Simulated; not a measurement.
# Si6Zr3Cu4, a composed functional: a self-consistent calculation at fixed positions

Program: an electronic-structure code (development build), plane waves with its own PAW datasets. The cell is strained, with displaced atoms. It was generated, and needn't be a real material.

## Input

Lengths are in Å, energies in eV and positions fractional. Keys for the starting density, mixing and convergence are left out.

```yaml
crystal:
  lattice:
    - [0.006067, 3.789738, 0.037174]
    - [3.7186, 0.006067, 0.029984]
    - [1.749141, 1.757565, -14.243545]
  atoms:
    - { symbol: Si, position: [0.869393, 0.861599, 0.291409] }
    - { symbol: Si, position: [0.141447, 0.157235, 0.706301] }
    - { symbol: Zr, position: [0.004844, 0.979952, 0.997728] }
    - { symbol: Si, position: [0.761561, 0.224713, 0.498959] }
    - { symbol: Si, position: [0.243823, 0.733147, 0.505463] }
    - { symbol: Si, position: [0.452827, 0.460448, 0.083387] }
    - { symbol: Si, position: [0.570928, 0.542979, 0.912955] }
    - { symbol: Cu, position: [0.602226, 0.119035, 0.8255] }
    - { symbol: Cu, position: [0.119935, 0.597747, 0.809787] }
    - { symbol: Cu, position: [0.416663, 0.919015, 0.176625] }
    - { symbol: Cu, position: [0.920876, 0.409397, 0.186219] }
    - { symbol: Zr, position: [0.345798, 0.332588, 0.347078] }
    - { symbol: Zr, position: [0.705661, 0.65362, 0.657329] }
kpoints:
  mp_grid: { grid: [5, 5, 2], shift: [0.0, 0.5, 0.5] }
magnetization:
  spin_polarized: false
scf:
  occupations: { method: fermi_dirac }
  lower_state_search: "off"
hamiltonian:
  pseudopotentials: { kind: paw }
  xc: { exchange: { pbe: 0.71, b88: 0.29 }, correlation: lyp }
basis:
  ecutwfc: 420
```

## Result

- Free energy: -42899.8163 eV per cell, -3299.9859 eV per atom (its zero depends on the PAW datasets)
- Energy extrapolated to zero smearing: -42899.7623 eV per cell
- Valence electrons: 136
- k-points at the start of the run: 25
- Spin: not polarised

Electrons near each atom are the smooth valence density's integral over a sphere (radii in Å: Si 1.40, Zr 1.40, Cu 1.40). The spheres may overlap, only waves up to 11 Å⁻¹ are summed, and the values aren't ionic charges.

| Atom | Electrons |
|---|---|
| Si 1 | 3.61 |
| Si 2 | 3.65 |
| Zr 3 | 10.04 |
| Si 4 | 3.33 |
| Si 5 | 3.33 |
| Si 6 | 3.75 |
| Si 7 | 3.89 |
| Cu 8 | 19.09 |
| Cu 9 | 19.06 |
| Cu 10 | 19.02 |
| Cu 11 | 19.01 |
| Zr 12 | 10.12 |
| Zr 13 | 10.18 |

Long-wave Fourier components of the smooth valence density, as its integral over the cell times exp(-iG·r), in electrons:

| h k l | d, Å | Re | Im |
|---|---|---|---|
| 0 0 1 | 14.274 | 26.6 | 0.58 |
| 0 0 2 | 7.137 | -40.4 | -0.04 |
| 0 0 3 | 4.758 | -40.0 | -0.57 |
| 1 0 0 | 3.766 | -0.52 | -0.72 |
| 1 0 1 | 3.747 | -2.48 | 0.10 |
| 0 1 0 | 3.695 | -2.64 | -1.95 |
| 0 1 1 | 3.680 | 1.65 | -2.59 |
| 0 0 4 | 3.568 | -8.97 | 1.07 |
| 1 0 -1 | 3.544 | 11.9 | -1.27 |
| 1 0 2 | 3.497 | 11.6 | -2.06 |
| 0 1 -1 | 3.482 | 16.9 | 2.19 |
| 0 1 2 | 3.445 | 21.5 | 1.47 |
| 1 0 -2 | 3.186 | -4.09 | 4.11 |
| 0 1 -2 | 3.139 | -1.08 | 1.76 |

This state isn't known to be the ground state.
